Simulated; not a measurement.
# Ba2BiSbO6, r2SCAN: a self-consistent calculation at fixed positions

Program: an electronic-structure code (development build), plane waves with its own PAW datasets. The cell is a slab in vacuum. It was generated, and needn't be a real material.

## Input

Lengths are in Å, energies in eV and positions fractional. Keys for the starting density, mixing and convergence are left out.

```yaml
crystal:
  lattice:
    - [6.41093, 0.0, 0.0]
    - [3.367642, 5.384248, 0.0]
    - [0.0, 0.0, 21.00208657]
  atoms:
    - { symbol: Ba, position: [0.853894, 0.878414, 0.46281948] }
    - { symbol: Ba, position: [0.513822, 0.588373, 0.57849297] }
    - { symbol: Bi, position: [0.19102, 0.233661, 0.52024261] }
    - { symbol: Sb, position: [0.532999, 0.53401, 0.40472169] }
    - { symbol: O, position: [0.021754, 0.577328, 0.59527831] }
    - { symbol: O, position: [0.349862, 0.889461, 0.44543538] }
    - { symbol: O, position: [0.559616, 0.02888, 0.57627578] }
    - { symbol: O, position: [0.345238, 0.436649, 0.46276658] }
    - { symbol: O, position: [0.815411, 0.43201, 0.46454294] }
    - { symbol: O, position: [0.024441, 0.030964, 0.57821544] }
kpoints:
  mp_grid: { grid: [4, 4, 1], shift: [0.5, 0.0, 0.0] }
magnetization:
  spin_polarized: false
scf:
  occupations: { method: cold, width: 0.1306 }
  lower_state_search: "off"
hamiltonian:
  pseudopotentials: { kind: paw }
  xc: r2scan
efield:
  axis: 3
  dipole_correction: true
  amplitude: -0.027
basis:
  ecutwfc: 500
```

## Result

- Free energy: -34248.4676 eV per cell, -3424.8468 eV per atom (its zero depends on the PAW datasets)
- Energy extrapolated to zero smearing: -34248.4698 eV per cell
- Valence electrons: 86
- k-points at the start of the run: 8
- Spin: not polarised

Electrons near each atom are the smooth valence density's integral over a sphere (radii in Å: Ba 1.40, Bi 1.40, Sb 1.40, O 0.95). The spheres may overlap, only waves up to 11 Å⁻¹ are summed, and the values aren't ionic charges.

| Atom | Electrons |
|---|---|
| Ba 1 | 7.28 |
| Ba 2 | 7.27 |
| Bi 3 | 12.54 |
| Sb 4 | 13.23 |
| O 5 | 5.35 |
| O 6 | 5.58 |
| O 7 | 5.42 |
| O 8 | 5.65 |
| O 9 | 5.66 |
| O 10 | 5.41 |

Long-wave Fourier components of the smooth valence density, as its integral over the cell times exp(-iG·r), in electrons:

| h k l | d, Å | Re | Im |
|---|---|---|---|
| 0 0 1 | 21.002 | -77.6 | 0.28 |
| 0 0 2 | 10.501 | 55.7 | -0.32 |
| 0 0 3 | 7.001 | -27.7 | -0.26 |
| 1 1 0 | 5.581 | 2.83 | -9.18 |
| 1 0 0 | 5.435 | -8.56 | -6.23 |
| 1 1 1 | 5.394 | -4.04 | 0.57 |
| 1 1 -1 | 5.394 | 2.06 | 15.9 |
| 0 1 0 | 5.384 | -11.2 | -1.39 |
| 1 0 1 | 5.262 | 8.65 | 14.5 |
| 1 0 -1 | 5.262 | 4.53 | -1.59 |
| 0 0 4 | 5.250 | 2.33 | 1.79 |
| 0 1 1 | 5.216 | 11.0 | 9.01 |
| 0 1 -1 | 5.216 | 6.98 | -3.90 |
| 1 1 2 | 4.928 | 1.06 | 6.72 |

This state isn't known to be the ground state.
